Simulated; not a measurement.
# Nb6Sn2, PBEsol: a self-consistent calculation at fixed positions

Program: an electronic-structure code (development build), plane waves with its own PAW datasets. The cell is a known structure type with other elements put in, at an estimated volume. It was generated, and needn't be a real material.

## Input

Lengths are in Å, energies in eV and positions fractional. Keys for the starting density, mixing and convergence are left out.

```yaml
crystal:
  lattice:
    - [5.05570089, 0.0, 0.0]
    - [0.0, 5.05570089, 0.0]
    - [0.0, 0.0, 5.05570089]
  atoms:
    - { symbol: Nb, position: [0.25, 0.0, 0.5], spin: 1, spin_axis: [1.0, 0.0, 0.0] }
    - { symbol: Nb, position: [0.5, 0.75, 0.0], spin: 1, spin_axis: [-0.5, 0.86602, 0.0] }
    - { symbol: Nb, position: [0.75, 0.0, 0.5], spin: 1, spin_axis: [-0.49999, -0.86603, 0.0] }
    - { symbol: Nb, position: [0.5, 0.25, 0.0], spin: 1, spin_axis: [1.0, 1.0e-05, 0.0] }
    - { symbol: Nb, position: [0.0, 0.5, 0.75], spin: 1, spin_axis: [-0.50002, 0.86602, 0.0] }
    - { symbol: Nb, position: [0.0, 0.5, 0.25], spin: 1, spin_axis: [-0.49998, -0.86604, 0.0] }
    - { symbol: Sn, position: [0.0, 0.0, 0.0] }
    - { symbol: Sn, position: [0.5, 0.5, 0.5] }
kpoints:
  mp_grid: { grid: [4, 4, 4], shift: [0.5, 0.5, 0.5] }
magnetization:
  noncollinear: true
  spin_orbit: false
scf:
  occupations: { method: cold, width: 0.011 }
hamiltonian:
  pseudopotentials: { kind: paw }
  xc: pbesol
basis:
  ecutwfc: 420
```

## Result

- Free energy: -38872.7627 eV per cell, -4859.0953 eV per atom (its zero depends on the PAW datasets)
- Energy extrapolated to zero smearing: -38872.7627 eV per cell
- Valence electrons: 106
- k-points at the start of the run: 32
- Spin: spinor wavefunctions, with every site's spin moment under 0.01 μB

Electrons near each atom are the smooth valence density's integral over a sphere (radii in Å: Nb 1.40, Sn 1.40). The spheres may overlap, only waves up to 11 Å⁻¹ are summed, and the values aren't ionic charges.

| Atom | Electrons |
|---|---|
| Nb 1 | 11.78 |
| Nb 2 | 11.78 |
| Nb 3 | 11.78 |
| Nb 4 | 11.78 |
| Nb 5 | 11.78 |
| Nb 6 | 11.78 |
| Sn 7 | 12.91 |
| Sn 8 | 12.91 |

Long-wave Fourier components of the smooth valence density, as its integral over the cell times exp(-iG·r), in electrons:

| h k l | d, Å | Re | Im |
|---|---|---|---|
| 0 1 1 | 3.575 | 2.45 | 0.00 |
| 0 1 -1 | 3.575 | 2.45 | 0.00 |
| 1 0 1 | 3.575 | 2.45 | 0.00 |
| 1 0 -1 | 3.575 | 2.45 | 0.00 |
| 1 1 0 | 3.575 | 2.45 | 0.00 |
| 1 -1 0 | 3.575 | 2.45 | 0.00 |
| 0 0 2 | 2.528 | 24.9 | 0.00 |
| 0 2 0 | 2.528 | 24.9 | 0.00 |
| 2 0 0 | 2.528 | 24.9 | 0.00 |
| 0 1 2 | 2.261 | 18.4 | 0.00 |
| 0 1 -2 | 2.261 | 18.4 | 0.00 |
| 0 2 1 | 2.261 | -18.4 | 0.00 |
| 0 2 -1 | 2.261 | -18.4 | 0.00 |
| 1 0 2 | 2.261 | -18.4 | 0.00 |

This state isn't known to be the ground state.
